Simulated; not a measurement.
# LaSe, PBE: a self-consistent calculation at fixed positions

Program: an electronic-structure code (development build), plane waves with its own PAW datasets. The cell is a known structure type with other elements put in, at an estimated volume. It was generated, and needn't be a real material.

## Input

Lengths are in Å, energies in eV and positions fractional. Keys for the starting density, mixing and convergence are left out.

```yaml
crystal:
  lattice:
    - [0.0, 2.973766, 2.973766]
    - [2.973766, 0.0, 2.973766]
    - [2.973766, 2.973766, 0.0]
  atoms:
    - { symbol: La, position: [0.0, 0.0, 0.0] }
    - { symbol: Se, position: [0.5, 0.5, 0.5] }
kpoints:
  mp_grid: { grid: [5, 5, 5], shift: [0.0, 0.0, 0.0] }
magnetization:
  spin_polarized: false
scf:
  occupations: { method: gaussian, width: 0.2747 }
  lower_state_search: "off"
hamiltonian:
  pseudopotentials: { kind: paw }
  xc: pbe
basis:
  ecutwfc: 420
```

## Result

- Free energy: -11723.1149 eV per cell, -5861.5575 eV per atom (its zero depends on the PAW datasets)
- Energy extrapolated to zero smearing: -11723.0935 eV per cell
- Valence electrons: 27
- k-points at the start of the run: 10
- Spin: not polarised

Electrons near each atom are the smooth valence density's integral over a sphere (radii in Å: La 1.40, Se 1.40). The spheres may overlap, only waves up to 11 Å⁻¹ are summed, and the values aren't ionic charges.

| Atom | Electrons |
|---|---|
| La 1 | 8.29 |
| Se 2 | 15.29 |

Long-wave Fourier components of the smooth valence density, as its integral over the cell times exp(-iG·r), in electrons:

| h k l | d, Å | Re | Im |
|---|---|---|---|
| 0 0 1 | 3.434 | -6.91 | 0.00 |
| 0 1 0 | 3.434 | -6.91 | 0.00 |
| 1 0 0 | 3.434 | -6.91 | 0.00 |
| 1 1 1 | 3.434 | -6.91 | 0.00 |
| 0 1 1 | 2.974 | 14.8 | 0.00 |
| 1 0 1 | 2.974 | 14.8 | 0.00 |
| 1 1 0 | 2.974 | 14.8 | 0.00 |
| 1 2 1 | 2.103 | 9.87 | 0.00 |
| 2 1 1 | 2.103 | 9.87 | 0.00 |
| 0 1 -1 | 2.103 | 9.87 | 0.00 |
| 1 0 -1 | 2.103 | 9.87 | 0.00 |
| 1 1 2 | 2.103 | 9.87 | 0.00 |
| 1 -1 0 | 2.103 | 9.87 | 0.00 |
| 1 1 -1 | 1.793 | -6.02 | 0.00 |

This state isn't known to be the ground state.
